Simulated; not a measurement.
# Ca2Gd2S4, PBE +U: a self-consistent calculation at fixed positions

Program: an electronic-structure code (development build), plane waves with its own PAW datasets. The cell is a known structure type with other elements put in, at an estimated volume. It was generated, and needn't be a real material.

## Input

Lengths are in Å, energies in eV and positions fractional. Keys for the starting density, mixing and convergence are left out.

```yaml
crystal:
  lattice:
    - [0.0, 6.75857167, 0.0]
    - [3.90206475, 0.0, 0.0]
    - [-1.95103238, 1.12642529, 7.06240425]
  symmetry: { detect: false, time_reversal: true }
  atoms:
    - { symbol: Ca, position: [0.0, 0.0, 0.0] }
    - { symbol: Ca, position: [0.5, 0.5, 0.0] }
    - { symbol: Gd, position: [0.25, 0.25, 0.5], spin: 7.0 }
    - { symbol: Gd, position: [0.75, 0.75, 0.5], spin: 7.0 }
    - { symbol: S, position: [0.38275, 0.85175, 0.7035] }
    - { symbol: S, position: [0.88275, 0.35175, 0.7035] }
    - { symbol: S, position: [0.11725, 0.64825, 0.2965] }
    - { symbol: S, position: [0.61725, 0.14825, 0.2965] }
kpoints:
  mp_grid: { grid: [3, 5, 3], shift: [0.0, 0.5, 0.0] }
magnetization:
  spin_polarized: true
scf:
  occupations: { method: fermi_dirac }
  lower_state_search: standard
hamiltonian:
  pseudopotentials: { kind: paw }
  xc: pbe
  hubbard:
    projectors: all-electron-ortho-atomic
    sites:
      - { species: Gd, l: f, u_eff: 4.05 }
      - { species: S, l: p, u_eff: 0.0 }
    v: [{ species: [Gd, S], l: [f, p], v: 0.86, r_cut: 3.207 }]
basis:
  ecutwfc: 420
```

## Result

- Free energy: -25921.0920 eV per cell, -3240.1365 eV per atom (its zero depends on the PAW datasets)
- Energy extrapolated to zero smearing: -25921.0281 eV per cell
- Valence electrons: 80
- k-points at the start of the run: 23
- Spin: collinear
- Total spin moment of the cell: about 0.0 μB

Electrons near each atom are the smooth valence density's integral over a sphere (radii in Å: Ca 1.40, Gd 1.40, S 1.32). The spheres may overlap, only waves up to 11 Å⁻¹ are summed, and the values aren't ionic charges. The spin moments are the program's own, from other spheres that don't overlap.

| Atom | Electrons | Spin moment, μB |
|---|---|---|
| Ca 1 | 8.38 | 0.00 |
| Ca 2 | 8.38 | 0.00 |
| Gd 3 | 15.88 | 6.96 |
| Gd 4 | 15.88 | -6.96 |
| S 5 | 5.46 | -0.01 |
| S 6 | 5.46 | 0.01 |
| S 7 | 5.46 | -0.01 |
| S 8 | 5.46 | 0.01 |

Long-wave Fourier components of the smooth valence density, as its integral over the cell times exp(-iG·r), in electrons:

| h k l | d, Å | Re | Im |
|---|---|---|---|
| 0 0 1 | 7.062 | -20.6 | 0.00 |
| 0 0 2 | 3.531 | 24.9 | 0.00 |
| 1 -1 1 | 3.337 | -9.31 | 0.00 |
| 1 1 0 | 3.337 | -9.31 | 0.00 |
| 2 0 0 | 3.337 | -9.31 | 0.00 |
| 1 1 -1 | 3.220 | 22.1 | 0.00 |
| 1 -1 0 | 3.220 | 22.1 | 0.00 |
| 2 0 1 | 3.220 | 22.1 | 0.00 |
| 2 0 -1 | 2.849 | 39.6 | 0.00 |
| 1 -1 2 | 2.849 | 39.6 | 0.00 |
| 1 1 1 | 2.849 | 39.6 | 0.00 |
| 1 1 -2 | 2.642 | -4.58 | 0.00 |
| 1 -1 -1 | 2.642 | -4.58 | 0.00 |
| 2 0 2 | 2.642 | -4.58 | 0.00 |

This state isn't known to be the ground state.
